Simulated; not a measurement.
# Ir2Ga2, PBE: a self-consistent calculation at fixed positions

Program: an electronic-structure code (development build), plane waves with its own PAW datasets. The cell is strained, with displaced atoms. It was generated, and needn't be a real material.

## Input

Lengths are in Å, energies in eV and positions fractional. Keys for the starting density, mixing and convergence are left out.

```yaml
crystal:
  lattice:
    - [3.013102, 0.041244, -3.033388]
    - [0.07171, 2.98553, 0.030466]
    - [3.008394, 0.102176, 3.028679]
  atoms:
    - { symbol: Ir, position: [0.003021, 0.542314, 0.5327] }
    - { symbol: Ir, position: [0.544029, 0.543739, 0.004263] }
    - { symbol: Ga, position: [0.009499, 0.993596, 0.994871] }
    - { symbol: Ga, position: [0.490702, 0.961745, 0.510564] }
kpoints:
  mp_grid: { grid: [4, 6, 4], shift: [0.5, 0.0, 0.0] }
magnetization:
  spin_polarized: false
scf:
  occupations: { method: fermi_dirac, width: 0.0342 }
  lower_state_search: "off"
hamiltonian:
  pseudopotentials: { kind: paw }
  xc: pbe
basis:
  ecutwfc: 420
```

## Result

- Free energy: -31437.4270 eV per cell, -7859.3568 eV per atom (its zero depends on the PAW datasets)
- Energy extrapolated to zero smearing: -31437.4247 eV per cell
- Valence electrons: 60
- k-points at the start of the run: 48
- Spin: not polarised

Electrons near each atom are the smooth valence density's integral over a sphere (radii in Å: Ir 1.40, Ga 1.40). The spheres may overlap, only waves up to 11 Å⁻¹ are summed, and the values aren't ionic charges.

| Atom | Electrons |
|---|---|
| Ir 1 | 16.26 |
| Ir 2 | 16.24 |
| Ga 3 | 12.71 |
| Ga 4 | 12.68 |

Long-wave Fourier components of the smooth valence density, as its integral over the cell times exp(-iG·r), in electrons:

| h k l | d, Å | Re | Im |
|---|---|---|---|
| 1 0 0 | 4.275 | 0.49 | 2.05 |
| 0 0 1 | 4.265 | 0.29 | 3.36 |
| 1 0 -1 | 3.031 | -1.53 | 0.94 |
| 1 0 1 | 3.008 | -1.11 | 4.95 |
| 0 1 0 | 2.982 | -1.29 | 7.91 |
| 0 1 1 | 2.502 | -0.43 | -2.11 |
| 1 1 0 | 2.469 | -0.51 | -4.48 |
| 1 -1 0 | 2.424 | 0.33 | -1.24 |
| 0 1 -1 | 2.391 | 0.60 | -0.92 |
| 1 1 1 | 2.171 | 25.8 | -4.87 |
| 1 -1 -1 | 2.148 | 26.7 | 1.16 |
| 2 0 0 | 2.137 | 26.2 | -3.60 |
| 0 0 2 | 2.132 | 26.6 | -3.36 |
| 1 1 -1 | 2.104 | 25.4 | -1.40 |

This state isn't known to be the ground state.
